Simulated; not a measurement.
# ThSe, r2SCAN: a self-consistent calculation at fixed positions

Program: an electronic-structure code (development build), plane waves with its own PAW datasets. The cell is a known structure type with other elements put in, at an estimated volume, with no exact symmetry. It was generated, and needn't be a real material.

## Input

Lengths are in Å, energies in eV and positions fractional. Keys for the starting density, mixing and convergence are left out.

```yaml
crystal:
  lattice:
    - [0.08059067, 3.02553286, 2.97552047]
    - [3.19110071, -0.03228741, 3.08839855]
    - [3.19239948, 3.1397097, -0.03358618]
  atoms:
    - { symbol: Th, position: [0.992037, 0.015798, 0.012862] }
    - { symbol: Se, position: [0.51959, 0.495549, 0.490887] }
kpoints:
  mp_grid: { grid: [5, 5, 5], shift: [0.0, 0.0, 0.0] }
magnetization:
  spin_polarized: false
scf:
  occupations: { method: tetrahedron }
  lower_state_search: "off"
hamiltonian:
  pseudopotentials: { kind: paw }
  xc: r2scan
basis:
  ecutwfc: 500
```

## Result

- Free energy: -18725.8282 eV per cell, -9362.9141 eV per atom (its zero depends on the PAW datasets)
- Valence electrons: 28
- k-points at the start of the run: 63
- Spin: not polarised

Electrons near each atom are the smooth valence density's integral over a sphere (radii in Å: Th 1.40, Se 1.40). The spheres may overlap, only waves up to 11 Å⁻¹ are summed, and the values aren't ionic charges.

| Atom | Electrons |
|---|---|
| Th 1 | 8.48 |
| Se 2 | 15.19 |

Long-wave Fourier components of the smooth valence density, as the integral over the cell of the density times exp(-iG·r), in electrons:

| h k l | d, Å | Re | Im |
|---|---|---|---|
| 0 0 1 | 3.635 | -6.91 | -1.14 |
| 0 1 0 | 3.635 | -6.93 | -0.88 |
| 1 1 1 | 3.580 | -6.98 | -0.22 |
| 1 0 0 | 3.459 | -6.93 | 1.72 |
| 0 1 1 | 3.150 | 15.3 | 0.20 |
| 1 0 1 | 3.095 | 15.0 | -0.85 |
| 1 1 0 | 3.045 | 14.8 | -1.23 |
| 1 1 2 | 2.238 | 10.4 | -0.19 |
| 0 1 -1 | 2.225 | 10.3 | -0.28 |
| 1 2 1 | 2.219 | 10.3 | -0.46 |
| 1 -1 0 | 2.178 | 9.94 | -1.05 |
| 1 0 -1 | 2.161 | 9.78 | -1.31 |
| 2 1 1 | 2.120 | 9.55 | -1.43 |
| 1 2 2 | 1.910 | -6.55 | -0.58 |

This state isn't known to be the ground state.
